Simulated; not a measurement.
# TbPd2Si2, PBE: a self-consistent calculation at fixed positions

Program: an electronic-structure code (development build), plane waves with its own PAW datasets. The cell matches entry 1539556 of the Crystallography Open Database, at 1.036 times its volume per atom.

## Input

Lengths are in Å, energies in eV and positions fractional. Keys for the starting density, mixing and convergence are left out.

```yaml
crystal:
  lattice:
    - [-2.0554013, 2.0554013, 5.00823846]
    - [2.0554013, -2.0554013, 5.00823846]
    - [2.0554013, 2.0554013, -5.00823846]
  atoms:
    - { symbol: Tb, position: [0.0, 0.0, 0.0] }
    - { symbol: Pd, position: [0.75, 0.25, 0.5] }
    - { symbol: Pd, position: [0.25, 0.75, 0.5] }
    - { symbol: Si, position: [0.383, 0.383, 0.0] }
    - { symbol: Si, position: [0.617, 0.617, 0.0] }
kpoints:
  mp_grid: { grid: [5, 5, 6], shift: [0.0, 0.0, 0.0] }
magnetization:
  spin_polarized: true
scf:
  occupations: { method: tetrahedron }
hamiltonian:
  pseudopotentials: { kind: paw }
  xc: pbe
basis:
  ecutwfc: 420
```

## Result

- Free energy: -25165.6196 eV per cell, -5033.1239 eV per atom (its zero depends on the PAW datasets)
- Valence electrons: 63
- k-points at the start of the run: 76 (the crystal's symmetry wasn't imposed)
- Spin: collinear
- Total spin moment of the cell: about 5.8 μB

Electrons near each atom are the smooth valence density's integral over a sphere (radii in Å: Tb 1.40, Pd 1.40, Si 1.40). The spheres may overlap, only waves up to 11 Å⁻¹ are summed, and the values aren't ionic charges. The spin moments are the program's own, from other spheres that don't overlap.

| Atom | Electrons | Spin moment, μB |
|---|---|---|
| Tb 1 | 16.71 | 5.86 |
| Pd 2 | 17.59 | -0.01 |
| Pd 3 | 17.59 | -0.01 |
| Si 4 | 3.74 | -0.01 |
| Si 5 | 3.74 | -0.01 |

Long-wave Fourier components of the smooth valence density, as its integral over the cell times exp(-iG·r), in electrons:

| h k l | d, Å | Re | Im |
|---|---|---|---|
| 1 1 -1 | 5.008 | -14.5 | 0.00 |
| 1 0 -1 | 3.803 | 10.8 | 0.00 |
| 0 1 0 | 3.803 | 10.8 | 0.00 |
| 0 1 -1 | 3.803 | 10.8 | 0.00 |
| 1 0 0 | 3.803 | 10.8 | 0.00 |
| 0 0 1 | 2.907 | -9.57 | 0.00 |
| 1 -1 0 | 2.907 | -9.57 | 0.00 |
| 2 1 -2 | 2.592 | 10.9 | 0.00 |
| 1 2 -2 | 2.592 | 10.9 | 0.00 |
| 1 2 -1 | 2.592 | 10.9 | 0.00 |
| 2 1 -1 | 2.592 | 10.9 | 0.00 |
| 0 2 -1 | 2.514 | 29.7 | 0.00 |
| 1 1 -2 | 2.514 | 29.7 | 0.00 |
| 2 0 -1 | 2.514 | 29.7 | 0.00 |

This state isn't known to be the ground state. An open f shell has many self-consistent states, and a run often ends in a higher one.
